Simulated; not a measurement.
# Ru4Th2, RPBE: a self-consistent calculation at fixed positions

Program: an electronic-structure code (development build), plane waves with its own PAW datasets. The cell is disordered. It was generated, and needn't be a real material.

## Input

Lengths are in Å, energies in eV and positions fractional. Keys for the starting density, mixing and convergence are left out.

```yaml
crystal:
  lattice:
    - [5.519314, 0.80628, 0.786205]
    - [1.039424, 4.481493, 0.823479]
    - [0.09197, -0.284931, 5.020068]
  atoms:
    - { symbol: Ru, position: [0.187966, 0.645301, 0.662556] }
    - { symbol: Ru, position: [0.311624, 0.004153, 0.096575] }
    - { symbol: Ru, position: [0.209662, 0.146339, 0.572711] }
    - { symbol: Ru, position: [0.486168, 0.378217, 0.274244] }
    - { symbol: Th, position: [0.786922, 0.720969, 0.338949] }
    - { symbol: Th, position: [0.702287, 0.196491, 0.764304] }
kpoints:
  mp_grid: { grid: [4, 4, 4], shift: [0.0, 0.0, 0.5] }
magnetization:
  spin_polarized: false
scf:
  occupations: { method: fermi_dirac }
  lower_state_search: "off"
hamiltonian:
  pseudopotentials: { kind: paw }
  xc: rpbe
basis:
  ecutwfc: 420
```

## Result

- Free energy: -50045.1821 eV per cell, -8340.8637 eV per atom (its zero depends on the PAW datasets)
- Energy extrapolated to zero smearing: -50045.0690 eV per cell
- Valence electrons: 88
- k-points at the start of the run: 32
- Spin: not polarised

Electrons near each atom are the smooth valence density's integral over a sphere (radii in Å: Ru 1.40, Th 1.40). The spheres may overlap, only waves up to 11 Å⁻¹ are summed, and the values aren't ionic charges.

| Atom | Electrons |
|---|---|
| Ru 1 | 15.47 |
| Ru 2 | 15.17 |
| Ru 3 | 15.67 |
| Ru 4 | 15.62 |
| Th 5 | 8.80 |
| Th 6 | 8.91 |

Long-wave Fourier components of the smooth valence density, as its integral over the cell times exp(-iG·r), in electrons:

| h k l | d, Å | Re | Im |
|---|---|---|---|
| 1 0 0 | 5.179 | -10.5 | -23.4 |
| 0 0 1 | 4.959 | -13.3 | -2.36 |
| 0 1 0 | 4.311 | 4.40 | -8.77 |
| 1 1 0 | 4.148 | 0.48 | 3.17 |
| 1 0 1 | 3.797 | -1.40 | 20.6 |
| 1 1 1 | 3.468 | -3.22 | -1.27 |
| 1 0 -1 | 3.399 | -12.9 | -10.9 |
| 0 1 1 | 3.382 | 5.72 | 2.31 |
| 0 1 -1 | 3.138 | 10.6 | 0.47 |
| 1 1 -1 | 2.956 | 4.54 | -9.28 |
| 1 -1 0 | 2.839 | 3.06 | -16.7 |
| 2 1 0 | 2.702 | -13.8 | 0.47 |
| 2 0 0 | 2.590 | -15.2 | -3.00 |
| 2 1 1 | 2.553 | -8.44 | 14.9 |

This state isn't known to be the ground state.
